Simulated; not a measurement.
# NaCrS2, HSE06: a self-consistent calculation at fixed positions

Program: an electronic-structure code (development build), plane waves with its own PAW datasets. The cell matches entry 9012108 of the Crystallography Open Database, at 1.037 times its volume per atom.

## Input

Lengths are in Å, energies in eV and positions fractional. Keys for the starting density, mixing and convergence are left out.

```yaml
crystal:
  lattice:
    - [1.79965645, 1.03903452, 6.53343966]
    - [-1.79965645, 1.03903452, 6.53343966]
    - [0.0, -2.07806904, 6.53343966]
  atoms:
    - { symbol: Na, position: [0.5, 0.5, 0.5] }
    - { symbol: Cr, position: [0.0, 0.0, 0.0], spin: 3.0 }
    - { symbol: S, position: [0.2667, 0.2667, 0.2667] }
    - { symbol: S, position: [0.7333, 0.7333, 0.7333] }
kpoints:
  mp_grid: { grid: [4, 4, 4], shift: [0, 0, 0] }
magnetization:
  spin_polarized: true
scf:
  occupations: { method: methfessel_paxton, width: 0.0291 }
hamiltonian:
  pseudopotentials: { kind: paw }
  xc: hse06
basis:
  ecutwfc: 420
```

## Result

The hybrid ran on the mesh above. Its free energy and density were then corrected to a 6×6×6 mesh, by adding the change that a PBE run showed between the two meshes.

- Free energy: -6673.1746 eV per cell, -1668.2936 eV per atom (its zero depends on the PAW datasets)
- Valence electrons: 35
- k-points at the start of the run: 13
- Spin: collinear
- Total spin moment of the cell: about 3.0 μB

Electrons near each atom are the smooth valence density's integral over a sphere (radii in Å: Na 1.40, Cr 1.40, S 1.32). The spheres may overlap, only waves up to 11 Å⁻¹ are summed, and the values aren't ionic charges. The spin moments are the program's own, from other spheres that don't overlap.

| Atom | Electrons | Spin moment, μB |
|---|---|---|
| Na 1 | 8.29 | 0.00 |
| Cr 2 | 13.21 | 2.91 |
| S 3 | 5.44 | -0.10 |
| S 4 | 5.44 | -0.10 |

Long-wave Fourier components of the smooth valence density, as its integral over the cell times exp(-iG·r), in electrons:

| h k l | d, Å | Re | Im |
|---|---|---|---|
| 1 1 1 | 6.533 | 7.56 | 0.00 |
| 2 2 2 | 3.267 | 11.7 | 0.00 |
| 0 1 0 | 3.078 | 2.15 | 0.00 |
| 1 0 0 | 3.078 | 2.15 | 0.00 |
| 0 0 1 | 3.078 | 2.15 | 0.00 |
| 0 1 1 | 2.970 | 10.7 | 0.00 |
| 1 0 1 | 2.970 | 10.7 | 0.00 |
| 1 1 0 | 2.970 | 10.7 | 0.00 |
| 1 2 1 | 2.630 | 18.5 | 0.00 |
| 2 1 1 | 2.630 | 18.5 | 0.00 |
| 1 1 2 | 2.630 | 18.5 | 0.00 |
| 1 2 2 | 2.440 | 0.26 | 0.00 |
| 2 1 2 | 2.440 | 0.26 | 0.00 |
| 2 2 1 | 2.440 | 0.26 | 0.00 |

This state isn't known to be the ground state. A hybrid can settle in a wrong state on a partly filled d or f shell, so these values are doubtful.
